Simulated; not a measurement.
# Sn2Lu2Ag2O6Cd2Ge2, r2SCAN: a self-consistent calculation at fixed positions

Program: an electronic-structure code (development build), plane waves with its own PAW datasets. The cell is a stack of two films. It was generated, and needn't be a real material.

## Input

Lengths are in Å, energies in eV and positions fractional. Keys for the starting density, mixing and convergence are left out.

```yaml
crystal:
  lattice:
    - [5.016445, -0.020542, -0.127022]
    - [-2.527645, 4.721633, -0.007862]
    - [-0.298845, -0.177577, 11.511046]
  atoms:
    - { symbol: Sn, position: [0.939832, 0.290277, 0.46053] }
    - { symbol: Sn, position: [0.273535, 0.963653, 0.204655] }
    - { symbol: Lu, position: [0.585655, 0.628331, 0.327838] }
    - { symbol: Lu, position: [0.609825, 0.656068, 0.05593] }
    - { symbol: Ag, position: [0.933452, 0.322914, 0.152384] }
    - { symbol: Ag, position: [0.277203, 0.975692, 0.415584] }
    - { symbol: O, position: [0.004708, 0.482103, 0.6822] }
    - { symbol: O, position: [0.822966, 0.312043, 0.948742] }
    - { symbol: O, position: [0.396866, 0.368892, 0.855125] }
    - { symbol: O, position: [0.010642, 0.051727, 0.633583] }
    - { symbol: O, position: [0.558206, 0.978974, 0.798829] }
    - { symbol: O, position: [0.031389, 0.926149, 0.895763] }
    - { symbol: Cd, position: [0.338091, 0.899697, 0.606651] }
    - { symbol: Cd, position: [0.697846, 0.628282, 0.717646] }
    - { symbol: Ge, position: [0.42356, 0.099281, 0.939689] }
    - { symbol: Ge, position: [0.974635, 0.207406, 0.799755] }
kpoints:
  mp_grid: { grid: [4, 4, 2], shift: [0.0, 0.0, 0.0] }
magnetization:
  spin_polarized: false
scf:
  occupations: { method: gaussian, width: 0.0163 }
  lower_state_search: "off"
hamiltonian:
  pseudopotentials: { kind: paw }
  xc: r2scan
total_charge: -1
basis:
  ecutwfc: 500
```

## Result

- Free energy: -85309.7332 eV per cell, -5331.8583 eV per atom (its zero depends on the PAW datasets)
- Energy extrapolated to zero smearing: -85309.7325 eV per cell
- Valence electrons: 221
- k-points at the start of the run: 20
- Spin: not polarised

Electrons near each atom are the smooth valence density's integral over a sphere (radii in Å: Sn 1.40, Lu 1.40, Ag 1.40, O 0.95, Cd 1.40, Ge 1.40). The spheres may overlap, only waves up to 11 Å⁻¹ are summed, and the values aren't ionic charges.

| Atom | Electrons |
|---|---|
| Sn 1 | 12.14 |
| Sn 2 | 12.40 |
| Lu 3 | 22.80 |
| Lu 4 | 22.72 |
| Ag 5 | 18.06 |
| Ag 6 | 18.52 |
| O 7 | 5.69 |
| O 8 | 5.77 |
| O 9 | 5.82 |
| O 10 | 5.64 |
| O 11 | 5.76 |
| O 12 | 5.80 |
| Cd 13 | 19.00 |
| Cd 14 | 18.75 |
| Ge 15 | 14.60 |
| Ge 16 | 13.78 |

Long-wave Fourier components of the smooth valence density, as its integral over the cell times exp(-iG·r), in electrons:

| h k l | d, Å | Re | Im |
|---|---|---|---|
| 0 0 1 | 11.496 | 3.76 | 4.16 |
| 0 0 2 | 5.748 | -10.1 | 1.16 |
| 0 1 0 | 4.710 | 9.31 | 8.35 |
| 1 -1 0 | 4.441 | 7.17 | -6.09 |
| 1 0 0 | 4.407 | -17.2 | 7.81 |
| 0 1 -1 | 4.406 | -22.3 | -25.2 |
| 0 1 1 | 4.311 | -6.16 | -1.70 |
| 1 0 -1 | 4.200 | -3.56 | 12.4 |
| 1 -1 -1 | 4.187 | 12.1 | 9.90 |
| 1 -1 1 | 4.101 | 16.5 | 4.42 |
| 1 0 1 | 4.035 | -11.0 | 33.3 |
| 0 0 3 | 3.832 | 12.7 | -19.4 |
| 0 1 -2 | 3.699 | -1.14 | -16.3 |
| 1 0 -2 | 3.603 | -13.3 | 0.99 |

This state isn't known to be the ground state.
